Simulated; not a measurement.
# Li4Y4O8, r2SCAN: a self-consistent calculation at fixed positions

Program: an electronic-structure code (development build), plane waves with its own PAW datasets. The cell is a known structure type with other elements put in, at an estimated volume, with no exact symmetry. It was generated, and needn't be a real material.

## Input

Lengths are in Å, energies in eV and positions fractional. Keys for the starting density, mixing and convergence are left out.

```yaml
crystal:
  lattice:
    - [6.13951894, 0.12162124, -0.01058733]
    - [0.12291337, 5.85924622, -0.05989785]
    - [-3.01064528, -0.11215455, 5.71922602]
  atoms:
    - { symbol: Li, position: [0.255519, 0.627527, 0.001821] }
    - { symbol: Li, position: [0.746151, 0.13454, 0.493522] }
    - { symbol: Li, position: [0.74786, 0.375985, 0.99427] }
    - { symbol: Li, position: [0.246811, 0.880173, 0.500473] }
    - { symbol: "Y", position: [0.247458, 0.12856, 0.999384] }
    - { symbol: "Y", position: [0.747289, 0.626404, 0.506123] }
    - { symbol: "Y", position: [0.755817, 0.870324, 0.001934] }
    - { symbol: "Y", position: [0.251222, 0.371477, 0.500807] }
    - { symbol: O, position: [0.994478, 0.15403, 0.195052] }
    - { symbol: O, position: [0.004011, 0.651906, 0.298116] }
    - { symbol: O, position: [0.005396, 0.849387, 0.80492] }
    - { symbol: O, position: [0.009018, 0.345244, 0.707645] }
    - { symbol: O, position: [0.455044, 0.103243, 0.753404] }
    - { symbol: O, position: [0.561256, 0.597151, 0.757593] }
    - { symbol: O, position: [0.559996, 0.902053, 0.255046] }
    - { symbol: O, position: [0.44742, 0.405574, 0.248817] }
kpoints:
  mp_grid: { grid: [4, 3, 3], shift: [0.5, 0.5, 0.5] }
magnetization:
  spin_polarized: false
scf:
  occupations: { method: fermi_dirac }
  lower_state_search: "off"
hamiltonian:
  pseudopotentials: { kind: paw }
  xc: r2scan
basis:
  ecutwfc: 500
```

## Result

- Free energy: -20836.2676 eV per cell, -1302.2667 eV per atom (its zero depends on the PAW datasets)
- Energy extrapolated to zero smearing: -20836.2676 eV per cell
- Valence electrons: 104
- k-points at the start of the run: 18
- Spin: not polarised

Electrons near each atom are the smooth valence density's integral over a sphere (radii in Å: Li 1.40, Y 1.40, O 0.95). The spheres may overlap, only waves up to 11 Å⁻¹ are summed, and the values aren't ionic charges.

| Atom | Electrons |
|---|---|
| Li 1 | 3.14 |
| Li 2 | 3.09 |
| Li 3 | 3.23 |
| Li 4 | 3.03 |
| Y 5 | 9.10 |
| Y 6 | 9.05 |
| Y 7 | 9.12 |
| Y 8 | 9.06 |
| O 9 | 5.74 |
| O 10 | 5.73 |
| O 11 | 5.74 |
| O 12 | 5.74 |
| O 13 | 5.73 |
| O 14 | 5.75 |
| O 15 | 5.73 |
| O 16 | 5.74 |

Long-wave Fourier components of the smooth valence density, as the integral over the cell of the density times exp(-iG·r), in electrons:

| h k l | d, Å | Re | Im |
|---|---|---|---|
| 0 1 0 | 5.855 | -0.29 | -0.36 |
| 0 0 1 | 5.713 | 0.97 | 0.30 |
| 1 0 0 | 5.426 | 1.51 | 0.35 |
| 1 0 -1 | 5.385 | 0.86 | 0.15 |
| 0 1 -1 | 4.129 | 16.6 | 0.32 |
| 1 1 -1 | 4.056 | -2.08 | 0.37 |
| 0 1 1 | 4.050 | 17.2 | -0.19 |
| 1 1 0 | 4.035 | -17.3 | 0.40 |
| 1 -1 0 | 3.927 | 18.1 | -0.02 |
| 1 -1 -1 | 3.877 | -2.19 | -0.47 |
| 1 0 1 | 3.249 | 0.81 | 0.10 |
| 1 0 -2 | 3.223 | 2.63 | 0.18 |
| 2 0 -1 | 3.068 | -0.62 | 0.74 |
| 0 2 0 | 2.927 | -1.20 | -0.14 |

This state isn't known to be the ground state.
